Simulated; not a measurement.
# Co9Cr9As9, a composed functional: a self-consistent calculation at fixed positions

Program: an electronic-structure code (development build), plane waves with its own PAW datasets. The cell is a slab in vacuum. It was generated, and needn't be a real material.

## Input

Lengths are in Å, energies in eV and positions fractional. Keys for the starting density, mixing and convergence are left out.

```yaml
crystal:
  lattice:
    - [7.252555, 0.0, 0.0]
    - [2.682252, -5.620783, 0.0]
    - [0.0, 0.0, 25.61138362]
  atoms:
    - { symbol: Co, position: [0.885141, 0.922603, 0.37262867] }
    - { symbol: Co, position: [0.211725, 0.751488, 0.49999009] }
    - { symbol: Co, position: [0.505539, 0.604863, 0.61288663] }
    - { symbol: Co, position: [0.52662, 0.618086, 0.43440769] }
    - { symbol: Co, position: [0.864914, 0.447378, 0.55419776] }
    - { symbol: Co, position: [0.189367, 0.274119, 0.66811633] }
    - { symbol: Co, position: [0.037736, 0.244261, 0.34124692] }
    - { symbol: Co, position: [0.397274, 0.055498, 0.45880596] }
    - { symbol: Co, position: [0.682213, 0.912083, 0.5793298] }
    - { symbol: Cr, position: [0.510133, 0.967367, 0.35667361] }
    - { symbol: Cr, position: [0.818107, 0.82943, 0.46837531] }
    - { symbol: Cr, position: [0.158591, 0.648119, 0.5886038] }
    - { symbol: Cr, position: [0.588318, 0.418649, 0.33188367] }
    - { symbol: Cr, position: [0.924478, 0.254065, 0.45280768] }
    - { symbol: Cr, position: [0.247921, 0.101465, 0.57740757] }
    - { symbol: Cr, position: [0.203059, 0.463749, 0.40423919] }
    - { symbol: Cr, position: [0.531226, 0.314657, 0.52282876] }
    - { symbol: Cr, position: [0.848671, 0.137553, 0.63840679] }
    - { symbol: As, position: [0.21852, 0.900894, 0.40730952] }
    - { symbol: As, position: [0.530456, 0.725722, 0.52087254] }
    - { symbol: As, position: [0.85696, 0.569041, 0.64031273] }
    - { symbol: As, position: [0.834075, 0.591287, 0.38278942] }
    - { symbol: As, position: [0.154252, 0.402217, 0.50695444] }
    - { symbol: As, position: [0.496688, 0.253964, 0.6205125] }
    - { symbol: As, position: [0.602206, 0.188548, 0.42785412] }
    - { symbol: As, position: [0.925969, 0.047932, 0.54516598] }
    - { symbol: As, position: [0.254409, 0.86099, 0.66129575] }
kpoints:
  mp_grid: { grid: [3, 3, 1], shift: [0.0, 0.5, 0.0] }
magnetization:
  spin_polarized: false
scf:
  occupations: { method: fermi_dirac, width: 0.0155 }
  lower_state_search: "off"
hamiltonian:
  pseudopotentials: { kind: paw }
  xc:
    exchange: { pbe: { weight: 1.0, kappa: 1.249, mu: 0.241 } }
    correlation: pbe
efield:
  axis: 3
  dipole_correction: true
basis:
  ecutwfc: 420
```

## Result

- Free energy: -120571.6097 eV per cell, -4465.6152 eV per atom (its zero depends on the PAW datasets)
- Energy extrapolated to zero smearing: -120571.5789 eV per cell
- Valence electrons: 414
- k-points at the start of the run: 5
- Spin: not polarised

Electrons near each atom are the smooth valence density's integral over a sphere (radii in Å: Co 1.39, Cr 1.40, As 1.40). The spheres may overlap, only waves up to 11 Å⁻¹ are summed, and the values aren't ionic charges.

| Atom | Electrons |
|---|---|
| Co 1 | 16.66 |
| Co 2 | 16.97 |
| Co 3 | 17.01 |
| Co 4 | 16.96 |
| Co 5 | 17.00 |
| Co 6 | 16.47 |
| Co 7 | 16.34 |
| Co 8 | 17.20 |
| Co 9 | 16.94 |
| Cr 10 | 13.06 |
| Cr 11 | 13.30 |
| Cr 12 | 13.35 |
| Cr 13 | 12.74 |
| Cr 14 | 13.23 |
| Cr 15 | 13.32 |
| Cr 16 | 13.09 |
| Cr 17 | 13.38 |
| Cr 18 | 13.19 |
| As 19 | 14.37 |
| As 20 | 14.51 |
| As 21 | 14.15 |
| As 22 | 14.48 |
| As 23 | 14.46 |
| As 24 | 14.57 |
| As 25 | 14.68 |
| As 26 | 14.47 |
| As 27 | 14.20 |

Long-wave Fourier components of the smooth valence density, as its integral over the cell times exp(-iG·r), in electrons:

| h k l | d, Å | Re | Im |
|---|---|---|---|
| 0 0 1 | 25.611 | -331 | 7.23 |
| 0 0 2 | 12.806 | 143 | -8.63 |
| 0 0 3 | 8.537 | 25.4 | 3.75 |
| 1 0 0 | 6.545 | -4.76 | -0.45 |
| 0 0 4 | 6.403 | -85.5 | 2.36 |
| 1 0 1 | 6.342 | 25.3 | -0.09 |
| 1 0 -1 | 6.342 | -9.47 | -2.12 |
| 1 0 2 | 5.828 | -26.9 | 2.26 |
| 1 0 -2 | 5.828 | -0.15 | 1.06 |
| 1 1 0 | 5.627 | -2.10 | -23.1 |
| 0 1 0 | 5.621 | 2.74 | -9.40 |
| 1 1 1 | 5.496 | 2.14 | 13.0 |
| 1 1 -1 | 5.496 | -1.09 | 12.5 |
| 0 1 1 | 5.490 | -2.54 | -6.60 |

This state isn't known to be the ground state.
